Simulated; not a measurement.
# Pd2Rb3Cl12, PBEsol: a self-consistent calculation at fixed positions

Program: an electronic-structure code (development build), plane waves with its own PAW datasets. The cell is a crystal's, with a point defect. It was generated, and needn't be a real material.

## Input

Lengths are in Å, energies in eV and positions fractional. Keys for the starting density, mixing and convergence are left out.

```yaml
crystal:
  lattice:
    - [-5.131977, 0.029682, 5.092601]
    - [5.004906, -0.01329, 4.96553]
    - [-0.042972, 10.061497, 0.016392]
  atoms:
    - { symbol: Pd, position: [0.006735, 0.000693, 0.006012], spin: 1.0 }
    - { symbol: Pd, position: [0.488294, 0.503907, 0.49939], spin: 1.0 }
    - { symbol: Rb, position: [0.499979, 0.987539, 0.753681] }
    - { symbol: Rb, position: [0.004632, 0.511897, 0.755784] }
    - { symbol: Rb, position: [0.498269, 0.986527, 0.241923] }
    - { symbol: Cl, position: [0.258548, 0.732879, 0.492057] }
    - { symbol: Cl, position: [0.767978, 0.234136, 0.994762] }
    - { symbol: Cl, position: [0.005016, 0.998536, 0.241427] }
    - { symbol: Cl, position: [0.509983, 0.491142, 0.738484] }
    - { symbol: Cl, position: [0.24698, 0.754645, 0.994936] }
    - { symbol: Cl, position: [0.739761, 0.259332, 0.50253] }
    - { symbol: Cl, position: [0.991465, 0.02364, 0.761906] }
    - { symbol: Cl, position: [0.49692, 0.499028, 0.265768] }
    - { symbol: Cl, position: [0.244909, 0.24203, 0.006756] }
    - { symbol: Cl, position: [0.742174, 0.742107, 0.498533] }
    - { symbol: Cl, position: [0.258199, 0.263684, 0.502684] }
    - { symbol: Cl, position: [0.76035, 0.757041, 0.015114] }
kpoints:
  mp_grid: { grid: [3, 3, 2], shift: [0.0, 0.5, 0.5] }
magnetization:
  spin_polarized: true
scf:
  occupations: { method: fermi_dirac }
hamiltonian:
  pseudopotentials: { kind: paw }
  xc: pbesol
total_charge: -1
basis:
  ecutwfc: 420
```

## Result

- Free energy: -36207.6334 eV per cell, -2129.8608 eV per atom (its zero depends on the PAW datasets)
- Energy extrapolated to zero smearing: -36207.6212 eV per cell
- Valence electrons: 148
- k-points at the start of the run: 9
- Spin: collinear, with every site's spin moment under 0.01 μB

Electrons near each atom are the smooth valence density's integral over a sphere (radii in Å: Pd 1.40, Rb 1.40, Cl 1.28). The spheres may overlap, only waves up to 11 Å⁻¹ are summed, and the values aren't ionic charges.

| Atom | Electrons |
|---|---|
| Pd 1 | 17.19 |
| Pd 2 | 17.27 |
| Rb 3 | 7.44 |
| Rb 4 | 7.44 |
| Rb 5 | 7.44 |
| Cl 6 | 6.16 |
| Cl 7 | 6.13 |
| Cl 8 | 6.12 |
| Cl 9 | 6.15 |
| Cl 10 | 6.12 |
| Cl 11 | 6.10 |
| Cl 12 | 6.13 |
| Cl 13 | 6.14 |
| Cl 14 | 6.13 |
| Cl 15 | 6.11 |
| Cl 16 | 6.14 |
| Cl 17 | 6.12 |

Long-wave Fourier components of the smooth valence density, as its integral over the cell times exp(-iG·r), in electrons:

| h k l | d, Å | Re | Im |
|---|---|---|---|
| 0 0 1 | 10.061 | 0.56 | 6.73 |
| 1 0 0 | 7.229 | -7.39 | -1.80 |
| 0 1 0 | 7.050 | 6.85 | 0.88 |
| 1 0 1 | 5.894 | 34.8 | 6.69 |
| 1 0 -1 | 5.848 | 36.3 | -5.96 |
| 0 1 -1 | 5.784 | 34.8 | 7.04 |
| 0 1 1 | 5.764 | 38.0 | -7.77 |
| 1 -1 0 | 5.067 | 32.4 | 3.01 |
| 0 0 2 | 5.031 | 32.4 | -0.89 |
| 1 1 0 | 5.028 | 32.4 | -0.41 |
| 1 -1 1 | 4.541 | -1.18 | -9.12 |
| 1 -1 -1 | 4.510 | -0.52 | 5.98 |
| 1 1 1 | 4.503 | -1.06 | -7.68 |
| 1 1 -1 | 4.492 | -0.70 | 3.79 |

This state isn't known to be the ground state.
